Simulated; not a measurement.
# Cs2Zr2S2, r2SCAN: a self-consistent calculation at fixed positions

Program: an electronic-structure code (development build), plane waves with its own PAW datasets. The cell is a known structure type with other elements put in, at an estimated volume. It was generated, and needn't be a real material.

## Input

Lengths are in Å, energies in eV and positions fractional. Keys for the starting density, mixing and convergence are left out.

```yaml
crystal:
  lattice:
    - [3.401196, 4.159408, 0.0]
    - [3.401196, -4.159408, 0.0]
    - [0.0, 0.0, -6.758333]
  atoms:
    - { symbol: Cs, position: [0.3753, 0.6247, 0.75] }
    - { symbol: Cs, position: [0.6247, 0.3753, 0.25] }
    - { symbol: Zr, position: [0.0, 0.0, 0.0] }
    - { symbol: Zr, position: [0.0, 0.0, 0.5] }
    - { symbol: S, position: [0.8, 0.2, 0.75] }
    - { symbol: S, position: [0.2, 0.8, 0.25] }
kpoints:
  mp_grid: { grid: [4, 4, 3], shift: [0.5, 0.5, 0.0] }
magnetization:
  spin_polarized: false
scf:
  occupations: { method: fermi_dirac }
  lower_state_search: "off"
hamiltonian:
  pseudopotentials: { kind: paw }
  xc: r2scan
basis:
  ecutwfc: 500
```

## Result

- Free energy: -21574.6018 eV per cell, -3595.7670 eV per atom (its zero depends on the PAW datasets)
- Energy extrapolated to zero smearing: -21574.4870 eV per cell
- Valence electrons: 54
- k-points at the start of the run: 12
- Spin: not polarised

Electrons near each atom are the smooth valence density's integral over a sphere (radii in Å: Cs 1.40, Zr 1.40, S 1.32). The spheres may overlap, only waves up to 11 Å⁻¹ are summed, and the values aren't ionic charges.

| Atom | Electrons |
|---|---|
| Cs 1 | 6.72 |
| Cs 2 | 6.72 |
| Zr 3 | 10.11 |
| Zr 4 | 10.11 |
| S 5 | 5.55 |
| S 6 | 5.55 |

Long-wave Fourier components of the smooth valence density, as its integral over the cell times exp(-iG·r), in electrons:

| h k l | d, Å | Re | Im |
|---|---|---|---|
| 0 1 0 | 5.266 | 12.8 | 0.00 |
| 1 0 0 | 5.266 | 12.8 | 0.00 |
| 1 -1 0 | 4.159 | 9.55 | 0.00 |
| 0 1 1 | 4.154 | 0.76 | 0.00 |
| 0 1 -1 | 4.154 | -0.76 | 0.00 |
| 1 0 1 | 4.154 | -0.76 | 0.00 |
| 1 0 -1 | 4.154 | 0.76 | 0.00 |
| 1 -1 1 | 3.542 | -11.8 | 0.00 |
| 1 -1 -1 | 3.542 | 11.8 | 0.00 |
| 1 1 0 | 3.401 | 27.2 | 0.00 |
| 0 0 2 | 3.379 | -0.98 | 0.00 |
| 0 1 2 | 2.844 | 13.1 | 0.00 |
| 0 1 -2 | 2.844 | 13.1 | 0.00 |
| 1 0 2 | 2.844 | 13.1 | 0.00 |

This state isn't known to be the ground state.
